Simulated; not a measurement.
# OH2, a composed functional: a self-consistent calculation at fixed positions

Program: an electronic-structure code (development build), plane waves with its own PAW datasets. The system is an isolated atom, molecule or cluster in a periodic box.

## Input

Lengths are in Å, energies in eV and positions fractional. Keys for the starting density, mixing and convergence are left out.

```yaml
crystal:
  lattice:
    - [8.797169, 0.0, 0.0]
    - [0.0, 7.914014, 0.0]
    - [0.0, 0.0, 8.149273]
  atoms:
    - { symbol: O, position: [0.464051857, 0.469405889, 0.544145271] }
    - { symbol: H, position: [0.422281835, 0.530594111, 0.455854729] }
    - { symbol: H, position: [0.577718165, 0.488009002, 0.540885258] }
kpoints:
  mp_grid: { grid: [1, 1, 1], shift: [0.0, 0.0, 0.0] }
magnetization:
  spin_polarized: false
scf:
  occupations: { method: fermi_dirac }
  lower_state_search: "off"
hamiltonian:
  pseudopotentials: { kind: paw }
  xc: { exchange: r2scan, correlation: pbe }
basis:
  ecutwfc: 500
```

## Result

- Free energy: -600.4885 eV per cell, -200.1628 eV per atom (its zero depends on the PAW datasets)
- Energy extrapolated to zero smearing: -600.4885 eV per cell
- Valence electrons: 8
- k-points at the start of the run: 1
- Spin: not polarised

Electrons near each atom are the smooth valence density's integral over a sphere (radii in Å: O 0.95, H 0.66). The spheres may overlap, only waves up to 11 Å⁻¹ are summed, and the values aren't ionic charges.

| Atom | Electrons |
|---|---|
| O 1 | 5.98 |
| H 2 | 1.13 |
| H 3 | 0.95 |

Long-wave Fourier components of the smooth valence density, as its integral over the cell times exp(-iG·r), in electrons:

| h k l | d, Å | Re | Im |
|---|---|---|---|
| 1 0 0 | 8.797 | -7.36 | -1.42 |
| 0 0 1 | 8.149 | -7.30 | 1.71 |
| 0 1 0 | 7.914 | -7.41 | -1.12 |
| 1 0 1 | 5.978 | 6.98 | -0.31 |
| 1 0 -1 | 5.978 | 6.47 | 2.89 |
| 1 1 0 | 5.884 | 6.64 | 2.37 |
| 1 -1 0 | 5.884 | 7.02 | 0.26 |
| 0 1 1 | 5.677 | 7.09 | -0.56 |
| 0 1 -1 | 5.677 | 6.45 | 2.62 |
| 1 1 1 | 4.770 | -6.59 | -0.75 |
| 1 1 -1 | 4.770 | -5.55 | -3.57 |
| 1 -1 1 | 4.770 | -6.36 | 1.33 |
| 1 -1 -1 | 4.770 | -6.48 | -1.78 |
| 2 0 0 | 4.399 | 5.73 | 2.44 |

This state isn't known to be the ground state.
